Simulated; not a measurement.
# H4Hf2Au3Cd3, a composed functional: a self-consistent calculation at fixed positions

Program: an electronic-structure code (development build), plane waves with its own PAW datasets. The cell is a stack of two films. It was generated, and needn't be a real material.

## Input

Lengths are in Å, energies in eV and positions fractional. Keys for the starting density, mixing and convergence are left out.

```yaml
crystal:
  lattice:
    - [4.043144, -0.02439, -0.077373]
    - [-0.749315, 3.172735, 0.026203]
    - [-0.270068, 0.054353, 14.277199]
  atoms:
    - { symbol: H, position: [0.107707, 0.623902, 0.035552] }
    - { symbol: H, position: [0.712929, 0.014132, 0.184725] }
    - { symbol: H, position: [0.402448, 0.315953, 0.112997] }
    - { symbol: H, position: [0.020529, 0.696185, 0.26259] }
    - { symbol: Hf, position: [0.758063, 0.977265, 0.075377] }
    - { symbol: Hf, position: [0.35412, 0.351068, 0.224539] }
    - { symbol: Au, position: [0.379521, 0.846124, 0.441877] }
    - { symbol: Au, position: [0.877919, 0.840104, 0.654432] }
    - { symbol: Au, position: [0.390928, 0.866375, 0.866398] }
    - { symbol: Cd, position: [0.884153, 0.344508, 0.444556] }
    - { symbol: Cd, position: [0.389522, 0.354127, 0.655784] }
    - { symbol: Cd, position: [0.89502, 0.361094, 0.867591] }
kpoints:
  mp_grid: { grid: [5, 6, 2], shift: [0.5, 0.5, 0.5] }
magnetization:
  spin_polarized: false
scf:
  occupations: { method: fermi_dirac }
  lower_state_search: "off"
hamiltonian:
  pseudopotentials: { kind: paw }
  xc: { exchange: { rpbe: 0.4, b88: 0.6 }, correlation: pbe }
total_charge: 1
basis:
  ecutwfc: 420
```

## Result

- Free energy: -95913.2855 eV per cell, -7992.7738 eV per atom (its zero depends on the PAW datasets)
- Energy extrapolated to zero smearing: -95913.2259 eV per cell
- Valence electrons: 172
- k-points at the start of the run: 30
- Spin: not polarised

Electrons near each atom are the smooth valence density's integral over a sphere (radii in Å: H 0.66, Hf 1.40, Au 1.40, Cd 1.40). The spheres may overlap, only waves up to 11 Å⁻¹ are summed, and the values aren't ionic charges.

| Atom | Electrons |
|---|---|
| H 1 | 0.61 |
| H 2 | 0.81 |
| H 3 | 0.80 |
| H 4 | 0.62 |
| Hf 5 | 23.99 |
| Hf 6 | 23.95 |
| Au 7 | 18.15 |
| Au 8 | 18.16 |
| Au 9 | 18.16 |
| Cd 10 | 19.23 |
| Cd 11 | 19.24 |
| Cd 12 | 19.26 |

Long-wave Fourier components of the smooth valence density, as its integral over the cell times exp(-iG·r), in electrons:

| h k l | d, Å | Re | Im |
|---|---|---|---|
| 0 0 1 | 14.269 | -2.89 | 7.12 |
| 0 0 2 | 7.135 | 0.95 | -3.02 |
| 0 0 3 | 4.756 | -17.3 | -4.59 |
| 1 0 0 | 3.928 | -9.67 | 4.91 |
| 1 0 -1 | 3.821 | 5.98 | 4.17 |
| 1 0 1 | 3.753 | -6.88 | 24.4 |
| 0 0 4 | 3.567 | -34.8 | 35.0 |
| 1 0 -2 | 3.493 | 3.97 | 18.3 |
| 1 0 2 | 3.390 | 22.5 | 32.3 |
| 0 1 0 | 3.168 | 3.35 | -15.0 |
| 0 1 1 | 3.098 | 3.56 | 0.78 |
| 0 1 -1 | 3.088 | 25.9 | 0.23 |
| 1 0 -3 | 3.082 | -26.8 | 16.3 |
| 1 0 3 | 2.977 | 30.3 | -3.39 |

This state isn't known to be the ground state.
